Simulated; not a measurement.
# Mg2K2Ge2, HSE06: a self-consistent calculation at fixed positions

Program: an electronic-structure code (development build), plane waves with its own PAW datasets. The cell is a known structure type with other elements put in, then strained and with its atoms displaced. It was generated, and needn't be a real material.

## Input

Lengths are in Å, energies in eV and positions fractional. Keys for the starting density, mixing and convergence are left out.

```yaml
crystal:
  lattice:
    - [4.762575, -0.017884, -0.042024]
    - [-0.017884, 4.803822, 0.087983]
    - [-0.069001, 0.144464, 7.945287]
  atoms:
    - { symbol: Mg, position: [0.048182, 0.042103, 0.977332] }
    - { symbol: Mg, position: [0.575962, 0.440243, 0.994342] }
    - { symbol: K, position: [0.536077, 0.899212, 0.651906] }
    - { symbol: K, position: [0.958122, 0.522853, 0.373003] }
    - { symbol: Ge, position: [0.459073, 0.983936, 0.175715] }
    - { symbol: Ge, position: [0.994531, 0.49792, 0.709718] }
kpoints:
  mp_grid: { grid: [2, 2, 1], shift: [0, 0, 0] }
magnetization:
  spin_polarized: false
scf:
  occupations: { method: fermi_dirac, width: 0.0747 }
hamiltonian:
  pseudopotentials: { kind: paw }
  xc: hse06
basis:
  ecutwfc: 420
```

## Result

The hybrid ran on the mesh above. Its free energy and density were then corrected to a 4×4×3 mesh, by adding the change that a PBE run showed between the two meshes.

- Free energy: -15515.7822 eV per cell, -2585.9637 eV per atom (its zero depends on the PAW datasets)
- Valence electrons: 66
- k-points at the start of the run: 4
- Spin: not polarised

Electrons near each atom are the smooth valence density's integral over a sphere (radii in Å: Mg 1.40, K 1.40, Ge 1.40). The spheres may overlap, only waves up to 11 Å⁻¹ are summed, and the values aren't ionic charges.

| Atom | Electrons |
|---|---|
| Mg 1 | 8.88 |
| Mg 2 | 8.85 |
| K 3 | 7.90 |
| K 4 | 7.91 |
| Ge 5 | 12.79 |
| Ge 6 | 12.71 |

Long-wave Fourier components of the smooth valence density, as its integral over the cell times exp(-iG·r), in electrons:

| h k l | d, Å | Re | Im |
|---|---|---|---|
| 0 0 1 | 7.940 | 10.9 | 3.44 |
| 0 1 0 | 4.801 | -0.95 | 0.78 |
| 1 0 0 | 4.762 | 0.81 | 2.00 |
| 0 1 1 | 4.176 | 8.77 | -18.9 |
| 1 0 -1 | 4.115 | -5.28 | -14.2 |
| 1 0 1 | 4.053 | -10.7 | 10.1 |
| 0 1 -1 | 4.044 | 10.3 | 4.24 |
| 0 0 2 | 3.970 | -3.21 | -11.3 |
| 1 -1 0 | 3.393 | -17.0 | -5.76 |
| 1 1 0 | 3.369 | -16.9 | -11.7 |
| 1 -1 -1 | 3.164 | 21.0 | -8.23 |
| 1 1 1 | 3.116 | 17.0 | -4.77 |
| 0 1 2 | 3.116 | 5.15 | -16.7 |
| 1 1 -1 | 3.087 | 18.5 | -4.00 |

This state isn't known to be the ground state.
